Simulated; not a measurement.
# Cu2Ga2Se4, r2SCAN: a self-consistent calculation at fixed positions

Program: an electronic-structure code (development build), plane waves with its own PAW datasets. The cell is strained, with displaced atoms. It was generated, and needn't be a real material.

## Input

Lengths are in Å, energies in eV and positions fractional. Keys for the starting density, mixing and convergence are left out.

```yaml
crystal:
  lattice:
    - [-0.033836, 5.470369, 0.022511]
    - [5.539165, -0.033836, -0.161463]
    - [2.911079, 2.69618, -5.487143]
  atoms:
    - { symbol: Cu, position: [0.000583, 0.005916, 0.9919] }
    - { symbol: Cu, position: [0.740257, 0.273007, 0.478453] }
    - { symbol: Ga, position: [0.525128, 0.508711, 0.974273] }
    - { symbol: Ga, position: [0.232933, 0.72016, 0.519987] }
    - { symbol: Se, position: [0.383713, 0.373662, 0.715095] }
    - { symbol: Se, position: [0.645794, 0.090782, 0.273417] }
    - { symbol: Se, position: [0.885271, 0.848062, 0.752972] }
    - { symbol: Se, position: [0.135518, 0.629432, 0.238381] }
kpoints:
  mp_grid: { grid: [4, 4, 4], shift: [0.5, 0.5, 0.0] }
magnetization:
  spin_polarized: false
scf:
  occupations: { method: fermi_dirac }
  lower_state_search: "off"
hamiltonian:
  pseudopotentials: { kind: paw }
  xc: r2scan
basis:
  ecutwfc: 500
```

## Result

- Free energy: -42758.8211 eV per cell, -5344.8526 eV per atom (its zero depends on the PAW datasets)
- Energy extrapolated to zero smearing: -42758.8209 eV per cell
- Valence electrons: 128
- k-points at the start of the run: 32
- Spin: not polarised

Electrons near each atom are the smooth valence density's integral over a sphere (radii in Å: Cu 1.40, Ga 1.40, Se 1.40). The spheres may overlap, only waves up to 11 Å⁻¹ are summed, and the values aren't ionic charges.

| Atom | Electrons |
|---|---|
| Cu 1 | 18.76 |
| Cu 2 | 18.87 |
| Ga 3 | 12.19 |
| Ga 4 | 12.46 |
| Se 5 | 15.43 |
| Se 6 | 15.27 |
| Se 7 | 15.39 |
| Se 8 | 15.25 |

Long-wave Fourier components of the smooth valence density, as its integral over the cell times exp(-iG·r), in electrons:

| h k l | d, Å | Re | Im |
|---|---|---|---|
| 0 0 1 | 5.411 | -3.74 | 1.54 |
| 0 1 1 | 5.046 | 7.78 | 5.78 |
| 1 0 0 | 4.897 | 7.07 | 8.18 |
| 1 0 1 | 4.867 | 14.2 | -5.53 |
| 0 1 0 | 4.813 | 1.99 | -2.16 |
| 1 -1 0 | 3.913 | 0.69 | -1.96 |
| 1 1 1 | 3.866 | 0.34 | -7.19 |
| 1 -1 -1 | 3.243 | 39.4 | -46.1 |
| 1 1 2 | 3.200 | 51.7 | -39.1 |
| 0 1 2 | 3.105 | 6.89 | -3.82 |
| 1 -1 1 | 3.103 | 52.8 | 47.6 |
| 1 1 0 | 3.095 | 46.7 | 43.2 |
| 1 0 -1 | 3.022 | 6.07 | -3.60 |
| 1 0 2 | 3.001 | -9.04 | 4.88 |

This state isn't known to be the ground state.
